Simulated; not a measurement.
# LaRbO2, PBEsol with spin-orbit coupling: a self-consistent calculation at fixed positions

Program: an electronic-structure code (development build), plane waves with its own PAW datasets. The cell is strained, with displaced atoms. It was generated, and needn't be a real material.

## Input

Lengths are in Å, energies in eV and positions fractional. Keys for the starting density, mixing and convergence are left out.

```yaml
crystal:
  lattice:
    - [3.770184, -0.024576, 0.011292]
    - [-1.906376, 3.255359, 0.027608]
    - [0.03396, -2.094812, 6.628211]
  atoms:
    - { symbol: La, position: [0.492814, 0.009208, 0.484794] }
    - { symbol: Rb, position: [0.912265, 0.948865, 0.013748] }
    - { symbol: O, position: [0.189863, 0.432151, 0.615134] }
    - { symbol: O, position: [0.799011, 0.540159, 0.319485] }
kpoints:
  mp_grid: { grid: [6, 6, 3], shift: [0.0, 0.0, 0.0] }
magnetization:
  noncollinear: true
  spin_orbit: true
scf:
  occupations: { method: fermi_dirac }
hamiltonian:
  pseudopotentials: { kind: paw_fr }
  xc: pbesol
basis:
  ecutwfc: 420
```

## Result

- Free energy: -10510.5954 eV per cell, -2627.6489 eV per atom (its zero depends on the PAW datasets)
- Energy extrapolated to zero smearing: -10510.5954 eV per cell
- Valence electrons: 32
- k-points at the start of the run: 56
- Spin: spinor wavefunctions, with every site's spin moment under 0.01 μB

Electrons near each atom are the smooth valence density's integral over a sphere (radii in Å: La 1.40, Rb 1.40, O 0.95). The spheres may overlap, only waves up to 11 Å⁻¹ are summed, and the values aren't ionic charges.

| Atom | Electrons |
|---|---|
| La 1 | 8.44 |
| Rb 2 | 7.48 |
| O 3 | 5.65 |
| O 4 | 5.62 |

Long-wave Fourier components of the smooth valence density, as the integral over the cell of the density times exp(-iG·r), in electrons:

| h k l | d, Å | Re | Im |
|---|---|---|---|
| 0 0 1 | 6.649 | -8.21 | -2.92 |
| 0 0 2 | 3.325 | 6.71 | -1.03 |
| 1 -1 0 | 3.237 | -0.16 | 0.56 |
| 1 0 0 | 3.207 | 2.56 | 2.29 |
| 0 1 -1 | 3.190 | 2.52 | 2.13 |
| 1 -1 1 | 3.110 | 1.12 | 0.35 |
| 0 1 0 | 3.102 | -0.38 | 0.37 |
| 1 0 -1 | 3.068 | -1.07 | 3.85 |
| 1 -1 -1 | 2.745 | 13.8 | -0.61 |
| 1 0 1 | 2.737 | 11.4 | 3.30 |
| 0 1 -2 | 2.693 | 11.2 | -0.74 |
| 0 1 1 | 2.542 | 6.45 | 2.57 |
| 1 -1 2 | 2.527 | 7.46 | 2.01 |
| 1 0 -2 | 2.497 | 5.37 | 0.17 |

This state isn't known to be the ground state.
